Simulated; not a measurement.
# Be2Pr2Sb2, PBE: a self-consistent calculation at fixed positions

Program: an electronic-structure code (development build), plane waves with its own PAW datasets. The cell is a known structure type with other elements put in, then strained and with its atoms displaced. It was generated, and needn't be a real material.

## Input

Lengths are in Å, energies in eV and positions fractional. Keys for the starting density, mixing and convergence are left out.

```yaml
crystal:
  lattice:
    - [4.640778, 0.008543, -0.049001]
    - [-2.31299, 3.973364, -0.032002]
    - [-0.079494, -0.105845, 7.431995]
  atoms:
    - { symbol: Be, position: [0.336477, 0.714945, 0.028188], spin: 0.0 }
    - { symbol: Be, position: [0.686891, 0.309237, 0.508039], spin: 0.0 }
    - { symbol: Pr, position: [0.998283, 0.9913, 0.148125], spin: 2.0 }
    - { symbol: Pr, position: [0.936681, 0.949659, 0.661199], spin: 2.0 }
    - { symbol: Sb, position: [0.323457, 0.649309, 0.427566], spin: 0.0 }
    - { symbol: Sb, position: [0.619997, 0.340397, 0.89416], spin: 0.0 }
kpoints:
  mp_grid: { grid: [5, 5, 3], shift: [0.5, 0.5, 0.5] }
magnetization:
  spin_polarized: true
scf:
  occupations: { method: fermi_dirac, width: 0.1369 }
hamiltonian:
  pseudopotentials: { kind: paw }
  xc: pbe
basis:
  ecutwfc: 420
```

## Result

- Free energy: -27024.9039 eV per cell, -4504.1506 eV per atom (its zero depends on the PAW datasets)
- Energy extrapolated to zero smearing: -27024.5153 eV per cell
- Valence electrons: 60
- k-points at the start of the run: 38
- Spin: collinear
- Total spin moment of the cell: about 5.0 μB

Electrons near each atom are the smooth valence density's integral over a sphere (radii in Å: Be 1.31, Pr 1.40, Sb 1.40). The spheres may overlap, only waves up to 11 Å⁻¹ are summed, and the values aren't ionic charges. The spin moments are the program's own, from other spheres that don't overlap.

| Atom | Electrons | Spin moment, μB |
|---|---|---|
| Be 1 | 1.64 | 0.08 |
| Be 2 | 1.66 | 0.07 |
| Pr 3 | 10.55 | 2.11 |
| Pr 4 | 10.60 | 2.09 |
| Sb 5 | 13.20 | -0.01 |
| Sb 6 | 13.21 | -0.01 |

Long-wave Fourier components of the smooth valence density, as its integral over the cell times exp(-iG·r), in electrons:

| h k l | d, Å | Re | Im |
|---|---|---|---|
| 0 0 1 | 7.428 | -0.77 | 2.72 |
| 1 0 0 | 4.013 | 1.46 | 0.94 |
| 1 -1 0 | 4.002 | 7.24 | -0.74 |
| 0 1 0 | 3.976 | 2.40 | 2.57 |
| 0 0 2 | 3.714 | 5.33 | 4.28 |
| 1 0 -1 | 3.580 | 9.62 | 13.4 |
| 0 1 -1 | 3.548 | -5.61 | -12.7 |
| 1 -1 -1 | 3.529 | -6.28 | -16.6 |
| 1 -1 1 | 3.518 | 12.6 | -14.0 |
| 1 0 1 | 3.484 | -11.6 | 8.02 |
| 0 1 1 | 3.465 | 9.21 | -13.9 |
| 1 0 -2 | 2.772 | -9.51 | 13.5 |
| 0 1 -2 | 2.754 | -10.9 | 18.7 |
| 1 -1 -2 | 2.728 | -8.96 | 15.6 |

This state isn't known to be the ground state. An open f shell has many self-consistent states, and a run often ends in a higher one.
